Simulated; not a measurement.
# Pd2In2, PBEsol: a self-consistent calculation at fixed positions

Program: an electronic-structure code (development build), plane waves with its own PAW datasets. The cell is a known structure type with other elements put in, at an estimated volume. It was generated, and needn't be a real material.

## Input

Lengths are in Å, energies in eV and positions fractional. Keys for the starting density, mixing and convergence are left out.

```yaml
crystal:
  lattice:
    - [2.060654, 3.569155, 0.0]
    - [-2.060654, 3.569155, 0.0]
    - [0.0, 0.0, 5.467655]
  atoms:
    - { symbol: Pd, position: [0.0, 0.0, 0.0] }
    - { symbol: Pd, position: [0.0, 0.0, 0.5] }
    - { symbol: In, position: [0.3333, 0.3334, 0.25] }
    - { symbol: In, position: [0.6666, 0.6667, 0.75] }
kpoints:
  mp_grid: { grid: [5, 5, 4], shift: [0.0, 0.0, 0.0] }
magnetization:
  spin_polarized: false
scf:
  occupations: { method: cold, width: 0.0856 }
  lower_state_search: "off"
hamiltonian:
  pseudopotentials: { kind: paw }
  xc: pbesol
basis:
  ecutwfc: 420
```

## Result

- Free energy: -24865.8507 eV per cell, -6216.4627 eV per atom (its zero depends on the PAW datasets)
- Energy extrapolated to zero smearing: -24865.8505 eV per cell
- Valence electrons: 62
- k-points at the start of the run: 27
- Spin: not polarised

Electrons near each atom are the smooth valence density's integral over a sphere (radii in Å: Pd 1.40, In 1.40). The spheres may overlap, only waves up to 11 Å⁻¹ are summed, and the values aren't ionic charges.

| Atom | Electrons |
|---|---|
| Pd 1 | 17.40 |
| Pd 2 | 17.40 |
| In 3 | 11.53 |
| In 4 | 11.53 |

Long-wave Fourier components of the smooth valence density, as its integral over the cell times exp(-iG·r), in electrons:

| h k l | d, Å | Re | Im |
|---|---|---|---|
| 0 1 0 | 3.569 | 17.6 | 0.00 |
| 1 0 0 | 3.569 | 17.6 | 0.00 |
| 1 1 0 | 3.569 | 17.6 | 0.00 |
| 0 1 1 | 2.989 | -13.0 | 0.00 |
| 0 1 -1 | 2.989 | 13.0 | 0.00 |
| 1 0 1 | 2.989 | -13.0 | 0.00 |
| 1 0 -1 | 2.989 | 13.0 | 0.00 |
| 1 1 1 | 2.989 | 13.0 | 0.00 |
| 1 1 -1 | 2.989 | -13.0 | 0.00 |
| 0 0 2 | 2.734 | 7.57 | 0.00 |
| 0 1 2 | 2.170 | 21.9 | 0.00 |
| 0 1 -2 | 2.170 | 21.9 | 0.00 |
| 1 0 2 | 2.170 | 21.9 | 0.00 |
| 1 0 -2 | 2.170 | 21.9 | 0.00 |

This state isn't known to be the ground state.
